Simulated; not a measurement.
# In2Se4Tl2, r2SCAN: a self-consistent calculation at fixed positions

Program: an electronic-structure code (development build), plane waves with its own PAW datasets. The cell is a known structure type with other elements put in, at an estimated volume, with no exact symmetry. It was generated, and needn't be a real material.

## Input

Lengths are in Å, energies in eV and positions fractional. Keys for the starting density, mixing and convergence are left out.

```yaml
crystal:
  lattice:
    - [-4.14982373, 4.13197689, 3.42447146]
    - [4.19882393, -4.08232648, 3.42370358]
    - [4.09085937, 4.0233611, -3.36587531]
  atoms:
    - { symbol: In, position: [0.758014, 0.228777, 0.423162] }
    - { symbol: In, position: [0.304949, 0.801946, 0.511668] }
    - { symbol: Se, position: [0.704419, 0.178957, 0.793129] }
    - { symbol: Se, position: [0.213265, 0.287805, 0.501866] }
    - { symbol: Se, position: [0.258263, 0.791381, 0.149578] }
    - { symbol: Se, position: [0.7887, 0.651589, 0.490436] }
    - { symbol: Tl, position: [0.251681, 0.263177, 0.050556] }
    - { symbol: Tl, position: [0.728185, 0.728315, 0.974149] }
kpoints:
  mp_grid: { grid: [4, 4, 3], shift: [0.5, 0.0, 0.5] }
magnetization:
  spin_polarized: false
scf:
  occupations: { method: gaussian, width: 0.2002 }
  lower_state_search: "off"
hamiltonian:
  pseudopotentials: { kind: paw }
  xc: r2scan
basis:
  ecutwfc: 500
```

## Result

- Free energy: -56056.6074 eV per cell, -7007.0759 eV per atom (its zero depends on the PAW datasets)
- Energy extrapolated to zero smearing: -56056.6073 eV per cell
- Valence electrons: 116
- k-points at the start of the run: 24
- Spin: not polarised

Electrons near each atom are the smooth valence density's integral over a sphere (radii in Å: In 1.40, Se 1.40, Tl 1.40). The spheres may overlap, only waves up to 11 Å⁻¹ are summed, and the values aren't ionic charges.

| Atom | Electrons |
|---|---|
| In 1 | 11.31 |
| In 2 | 11.56 |
| Se 3 | 15.12 |
| Se 4 | 14.87 |
| Se 5 | 15.13 |
| Se 6 | 14.90 |
| Tl 7 | 11.18 |
| Tl 8 | 11.17 |

Long-wave Fourier components of the smooth valence density, as the integral over the cell of the density times exp(-iG·r), in electrons:

| h k l | d, Å | Re | Im |
|---|---|---|---|
| 1 -1 0 | 5.855 | -6.15 | -2.12 |
| 0 0 1 | 5.771 | -16.1 | -4.27 |
| 0 1 0 | 5.316 | 0.74 | -1.85 |
| 1 0 0 | 5.282 | -2.60 | -0.10 |
| 1 0 -1 | 5.242 | 16.0 | 0.32 |
| 0 1 -1 | 5.206 | -5.19 | 3.41 |
| 1 -1 -1 | 4.144 | 8.12 | 2.11 |
| 1 -1 1 | 4.077 | 0.33 | 1.64 |
| 1 1 -1 | 3.424 | 12.7 | 9.65 |
| 1 -2 0 | 3.275 | -37.9 | 8.57 |
| 0 1 1 | 3.263 | 19.3 | 7.81 |
| 2 -1 -1 | 3.258 | -33.1 | 3.87 |
| 2 -1 0 | 3.251 | 17.9 | -4.05 |
| 1 0 1 | 3.238 | -23.7 | -6.47 |

This state isn't known to be the ground state.
